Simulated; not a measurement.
# C, r2SCAN: a self-consistent calculation at fixed positions

Program: an electronic-structure code (development build), plane waves with its own PAW datasets. The system is an isolated atom, molecule or cluster in a periodic box.

## Input

Lengths are in Å, energies in eV and positions fractional. Keys for the starting density, mixing and convergence are left out.

```yaml
crystal:
  lattice:
    - [7.595747, 0.0, 0.0]
    - [0.0, 7.595747, 0.0]
    - [0.0, 0.0, 7.595747]
  atoms:
    - { symbol: C, position: [0.5, 0.5, 0.5], spin: 2.0 }
kpoints:
  mp_grid: { grid: [1, 1, 1], shift: [0.0, 0.0, 0.0] }
magnetization:
  spin_polarized: true
scf:
  occupations: { method: gaussian, width: 0.0739 }
hamiltonian:
  pseudopotentials: { kind: paw }
  xc: r2scan
basis:
  ecutwfc: 500
```

## Result

- Free energy: -244.0521 eV per cell, -244.0521 eV per atom (its zero depends on the PAW datasets)
- Energy extrapolated to zero smearing: -244.0521 eV per cell
- Valence electrons: 4
- k-points at the start of the run: 1 (the crystal's symmetry wasn't imposed)
- Spin: collinear
- Total spin moment of the cell: about 2.0 μB

Electrons near each atom are the smooth valence density's integral over a sphere (radii in Å: C 1.06). The spheres may overlap, only waves up to 11 Å⁻¹ are summed, and the values aren't ionic charges. The spin moments are the program's own, from other spheres that don't overlap.

| Atom | Electrons | Spin moment, μB |
|---|---|---|
| C 1 | 2.90 | 2.00 |

Long-wave Fourier components of the smooth valence density, as its integral over the cell times exp(-iG·r), in electrons:

| h k l | d, Å | Re | Im |
|---|---|---|---|
| 0 0 1 | 7.596 | -3.59 | 0.00 |
| 0 1 0 | 7.596 | -3.60 | 0.00 |
| 1 0 0 | 7.596 | -3.59 | 0.00 |
| 0 1 1 | 5.371 | 3.32 | 0.00 |
| 0 1 -1 | 5.371 | 3.17 | 0.00 |
| 1 0 1 | 5.371 | 3.30 | 0.00 |
| 1 0 -1 | 5.371 | 3.17 | 0.00 |
| 1 1 0 | 5.371 | 3.32 | 0.00 |
| 1 -1 0 | 5.371 | 3.17 | 0.00 |
| 1 1 1 | 4.385 | -3.13 | 0.00 |
| 1 1 -1 | 4.385 | -2.87 | 0.00 |
| 1 -1 1 | 4.385 | -2.85 | 0.00 |
| 1 -1 -1 | 4.385 | -2.87 | 0.00 |
| 0 0 2 | 3.798 | 2.65 | 0.00 |

This state isn't known to be the ground state.
